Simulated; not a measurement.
# Cd4Nd2, r2SCAN +U: a self-consistent calculation at fixed positions

Program: an electronic-structure code (development build), plane waves with its own PAW datasets. The cell is a known structure type with other elements put in, at an estimated volume. It was generated, and needn't be a real material.

## Input

Lengths are in Å, energies in eV and positions fractional. Keys for the starting density, mixing and convergence are left out.

```yaml
crystal:
  lattice:
    - [-2.49359932, 3.96836973, 4.24418514]
    - [4.98719966, 0.0, 0.0]
    - [2.49359932, 3.96836973, -4.24418514]
  atoms:
    - { symbol: Cd, position: [0.2158, 0.1648, 0.8862] }
    - { symbol: Cd, position: [0.6138, 0.1648, 0.2842] }
    - { symbol: Cd, position: [0.7842, 0.8352, 0.1138] }
    - { symbol: Cd, position: [0.3862, 0.8352, 0.7158] }
    - { symbol: Nd, position: [0.7877, 0.5377, 0.7123] }
    - { symbol: Nd, position: [0.2123, 0.4623, 0.2877] }
kpoints:
  mp_grid: { grid: [3, 4, 3], shift: [0.5, 0.5, 0.5] }
magnetization:
  spin_polarized: true
scf:
  occupations: { method: fermi_dirac, width: 0.093 }
hamiltonian:
  pseudopotentials: { kind: paw }
  xc: r2scan
  hubbard:
    projectors: all-electron-ortho-atomic
    sites: [{ species: Nd, l: f, u_eff: 4.87 }]
basis:
  ecutwfc: 500
```

## Result

- Free energy: -47764.7128 eV per cell, -7960.7855 eV per atom (its zero depends on the PAW datasets)
- Energy extrapolated to zero smearing: -47764.6418 eV per cell
- Valence electrons: 108
- k-points at the start of the run: 18 (the crystal's symmetry wasn't imposed)
- Spin: collinear
- Total spin moment of the cell: about 7.5 μB

Electrons near each atom are the smooth valence density's integral over a sphere (radii in Å: Cd 1.40, Nd 1.40). The spheres may overlap, only waves up to 11 Å⁻¹ are summed, and the values aren't ionic charges. The spin moments are the program's own, from other spheres that don't overlap.

| Atom | Electrons | Spin moment, μB |
|---|---|---|
| Cd 1 | 18.80 | 0.01 |
| Cd 2 | 18.80 | 0.01 |
| Cd 3 | 18.80 | 0.01 |
| Cd 4 | 18.80 | 0.01 |
| Nd 5 | 11.32 | 3.29 |
| Nd 6 | 11.32 | 3.29 |

Long-wave Fourier components of the smooth valence density, as the integral over the cell of the density times exp(-iG·r), in electrons:

| h k l | d, Å | Re | Im |
|---|---|---|---|
| 0 0 1 | 5.797 | 14.1 | 0.00 |
| 1 0 0 | 5.797 | -14.1 | 0.00 |
| 0 1 0 | 4.300 | 15.4 | 0.00 |
| 1 -1 -1 | 4.300 | 15.4 | 0.00 |
| 1 0 -1 | 4.244 | -14.9 | 0.00 |
| 1 0 1 | 3.968 | 33.4 | 0.00 |
| 0 1 -1 | 2.994 | 20.7 | 0.00 |
| 1 1 0 | 2.994 | -20.7 | 0.00 |
| 1 -1 -2 | 2.994 | 20.6 | 0.00 |
| 2 -1 -1 | 2.994 | -20.6 | 0.00 |
| 1 1 1 | 2.916 | 33.5 | 0.00 |
| 1 -1 1 | 2.916 | 33.5 | 0.00 |
| 0 1 2 | 2.916 | 33.5 | 0.00 |
| 2 -1 0 | 2.916 | 33.5 | 0.00 |

A later search on this cell and these settings reached a lower state, so the state above isn't the ground state. An open f shell has many self-consistent states, and a run often ends in a higher one.
